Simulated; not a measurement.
# BeSb, r2SCAN: a self-consistent calculation at fixed positions

Program: an electronic-structure code (development build), plane waves with its own PAW datasets. The cell is a known structure type with other elements put in, then strained and with its atoms displaced. It was generated, and needn't be a real material.

## Input

Lengths are in Å, energies in eV and positions fractional. Keys for the starting density, mixing and convergence are left out.

```yaml
crystal:
  lattice:
    - [-0.004245, 2.701366, 2.642152]
    - [2.660754, 0.062923, 2.574984]
    - [2.838381, 2.811825, -0.114704]
  atoms:
    - { symbol: Be, position: [0.992619, 0.023946, 0.003206] }
    - { symbol: Sb, position: [0.250087, 0.23808, 0.273099] }
kpoints:
  mp_grid: { grid: [6, 6, 6], shift: [0.5, 0.0, 0.5] }
magnetization:
  spin_polarized: false
scf:
  occupations: { method: methfessel_paxton, width: 0.027 }
  lower_state_search: "off"
hamiltonian:
  pseudopotentials: { kind: paw }
  xc: r2scan
basis:
  ecutwfc: 500
```

## Result

- Free energy: -6591.7639 eV per cell, -3295.8819 eV per atom (its zero depends on the PAW datasets)
- Energy extrapolated to zero smearing: -6591.7639 eV per cell
- Valence electrons: 17
- k-points at the start of the run: 108
- Spin: not polarised

Electrons near each atom are the smooth valence density's integral over a sphere (radii in Å: Be 1.31, Sb 1.40). The spheres may overlap, only waves up to 11 Å⁻¹ are summed, and the values aren't ionic charges.

| Atom | Electrons |
|---|---|
| Be 1 | 2.16 |
| Sb 2 | 13.30 |

Long-wave Fourier components of the smooth valence density, as its integral over the cell times exp(-iG·r), in electrons:

| h k l | d, Å | Re | Im |
|---|---|---|---|
| 0 0 1 | 3.287 | -0.65 | -9.45 |
| 1 0 0 | 3.117 | 0.64 | -9.11 |
| 1 1 1 | 3.106 | 1.28 | 9.02 |
| 0 1 0 | 3.015 | 1.27 | -8.98 |
| 0 1 1 | 2.743 | -7.76 | 0.50 |
| 1 0 1 | 2.721 | -7.64 | 1.19 |
| 1 1 0 | 2.661 | -7.57 | -0.62 |
| 1 1 2 | 1.995 | 5.66 | -1.26 |
| 1 0 -1 | 1.977 | 5.68 | 0.84 |
| 0 1 -1 | 1.916 | 5.44 | 1.23 |
| 2 1 1 | 1.889 | 5.42 | -0.39 |
| 1 -1 0 | 1.874 | 5.39 | -0.41 |
| 1 2 1 | 1.850 | 5.32 | 0.03 |
| 0 1 2 | 1.713 | 0.90 | 4.62 |

This state isn't known to be the ground state.
